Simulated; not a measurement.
# V2Cl3O2, a composed functional: a self-consistent calculation at fixed positions

Program: an electronic-structure code (development build), plane waves with its own PAW datasets. The cell is a crystal's, with a point defect. It was generated, and needn't be a real material.

## Input

Lengths are in Å, energies in eV and positions fractional. Keys for the starting density, mixing and convergence are left out.

```yaml
crystal:
  lattice:
    - [4.169991, 0.011167, 0.03607]
    - [0.009749, 3.589045, -0.026311]
    - [0.075481, -0.063066, 8.854141]
  atoms:
    - { symbol: V, position: [0.034493, 0.527222, 0.118005] }
    - { symbol: V, position: [0.469107, 0.985888, 0.880185] }
    - { symbol: Cl, position: [0.99408, 0.990809, 0.321214] }
    - { symbol: Cl, position: [0.495366, 0.507221, 0.669206] }
    - { symbol: O, position: [0.987994, 0.029329, 0.956888] }
    - { symbol: O, position: [0.495116, 0.516669, 0.060099] }
    - { symbol: Cl, position: [0.047728, 0.434811, 0.564959] }
kpoints:
  mp_grid: { grid: [3, 3, 1], shift: [0, 0, 0] }
magnetization:
  spin_polarized: false
scf:
  occupations: { method: fermi_dirac }
hamiltonian:
  pseudopotentials: { kind: paw }
  xc:
    exchange: pbe
    correlation: pbe
    exx: { coeff: 0.155, omega: 0.269 }
basis:
  ecutwfc: 420
```

## Result

The hybrid ran on the mesh above. Its free energy and density were then corrected to a 4×5×2 mesh, by adding the change that a PBE run showed between the two meshes.

- Free energy: -10195.9702 eV per cell, -1456.5672 eV per atom (its zero depends on the PAW datasets)
- Valence electrons: 59
- k-points at the start of the run: 5
- Spin: not polarised

Electrons near each atom are the smooth valence density's integral over a sphere (radii in Å: V 1.40, Cl 1.28, O 0.95). The spheres may overlap, only waves up to 11 Å⁻¹ are summed, and the values aren't ionic charges.

| Atom | Electrons |
|---|---|
| V 1 | 11.81 |
| V 2 | 11.67 |
| Cl 3 | 6.21 |
| Cl 4 | 6.30 |
| O 5 | 5.57 |
| O 6 | 5.58 |
| Cl 7 | 6.28 |

Long-wave Fourier components of the smooth valence density, as its integral over the cell times exp(-iG·r), in electrons:

| h k l | d, Å | Re | Im |
|---|---|---|---|
| 0 0 1 | 8.852 | 16.9 | 1.82 |
| 0 0 2 | 4.426 | 7.55 | -4.73 |
| 1 0 0 | 4.170 | 4.76 | -5.23 |
| 1 0 1 | 3.797 | -3.11 | -17.0 |
| 1 0 -1 | 3.747 | -3.99 | 14.1 |
| 0 1 0 | 3.589 | -3.64 | 0.81 |
| 0 1 -1 | 3.343 | 2.06 | -3.72 |
| 0 1 1 | 3.309 | 5.10 | 8.75 |
| 1 0 2 | 3.061 | 1.34 | -8.41 |
| 1 0 -2 | 3.009 | 4.05 | 6.75 |
| 0 0 3 | 2.951 | 0.45 | 2.96 |
| 0 1 -2 | 2.808 | -2.32 | -28.7 |
| 0 1 2 | 2.768 | -1.53 | 25.8 |
| 1 1 0 | 2.728 | -3.11 | -0.07 |

This state isn't known to be the ground state.
